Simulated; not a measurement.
# Ga2Ca4Tl2, PBE: a self-consistent calculation at fixed positions

Program: an electronic-structure code (development build), plane waves with its own PAW datasets. The cell is a known structure type with other elements put in, at an estimated volume. It was generated, and needn't be a real material.

## Input

Lengths are in Å, energies in eV and positions fractional. Keys for the starting density, mixing and convergence are left out.

```yaml
crystal:
  lattice:
    - [0.0, 0.0, 6.533615]
    - [4.011059, -4.011059, 3.266808]
    - [4.011059, 4.011059, -3.266808]
  atoms:
    - { symbol: Ga, position: [0.75, 0.5, 0.5] }
    - { symbol: Ga, position: [0.25, 0.5, 0.5] }
    - { symbol: Ca, position: [0.67, 0.5, 0.84] }
    - { symbol: Ca, position: [0.17, 0.16, 0.5] }
    - { symbol: Ca, position: [0.33, 0.5, 0.16] }
    - { symbol: Ca, position: [0.83, 0.84, 0.5] }
    - { symbol: Tl, position: [0.25, 0.0, 0.0] }
    - { symbol: Tl, position: [0.75, 0.0, 0.0] }
kpoints:
  mp_grid: { grid: [4, 3, 3], shift: [0.5, 0.5, 0.5] }
magnetization:
  spin_polarized: false
scf:
  occupations: { method: fermi_dirac, width: 0.0337 }
  lower_state_search: "off"
hamiltonian:
  pseudopotentials: { kind: paw }
  xc: pbe
basis:
  ecutwfc: 420
```

## Result

- Free energy: -37720.6602 eV per cell, -4715.0825 eV per atom (its zero depends on the PAW datasets)
- Energy extrapolated to zero smearing: -37720.6536 eV per cell
- Valence electrons: 92
- k-points at the start of the run: 12
- Spin: not polarised

Electrons near each atom are the smooth valence density's integral over a sphere (radii in Å: Ga 1.40, Ca 1.40, Tl 1.40). The spheres may overlap, only waves up to 11 Å⁻¹ are summed, and the values aren't ionic charges.

| Atom | Electrons |
|---|---|
| Ga 1 | 12.21 |
| Ga 2 | 12.21 |
| Ca 3 | 8.62 |
| Ca 4 | 8.62 |
| Ca 5 | 8.62 |
| Ca 6 | 8.62 |
| Tl 7 | 11.31 |
| Tl 8 | 11.31 |

Long-wave Fourier components of the smooth valence density, as its integral over the cell times exp(-iG·r), in electrons:

| h k l | d, Å | Re | Im |
|---|---|---|---|
| 0 1 0 | 5.673 | -9.49 | 0.00 |
| 0 0 1 | 5.673 | -9.49 | 0.00 |
| 0 1 1 | 4.011 | 24.1 | 0.00 |
| 0 1 -1 | 4.011 | 24.1 | 0.00 |
| 2 1 -1 | 3.267 | -10.2 | 0.00 |
| 1 1 1 | 3.145 | 17.1 | 0.00 |
| 1 2 0 | 3.145 | -17.1 | 0.00 |
| 1 -1 -1 | 3.145 | -17.1 | 0.00 |
| 1 0 1 | 3.145 | -17.1 | 0.00 |
| 1 0 -2 | 3.145 | 17.1 | 0.00 |
| 1 2 -1 | 3.145 | 17.1 | 0.00 |
| 1 -1 0 | 3.145 | 17.1 | 0.00 |
| 1 1 -2 | 3.145 | -17.1 | 0.00 |
| 0 2 0 | 2.836 | 36.5 | 0.00 |

This state isn't known to be the ground state.
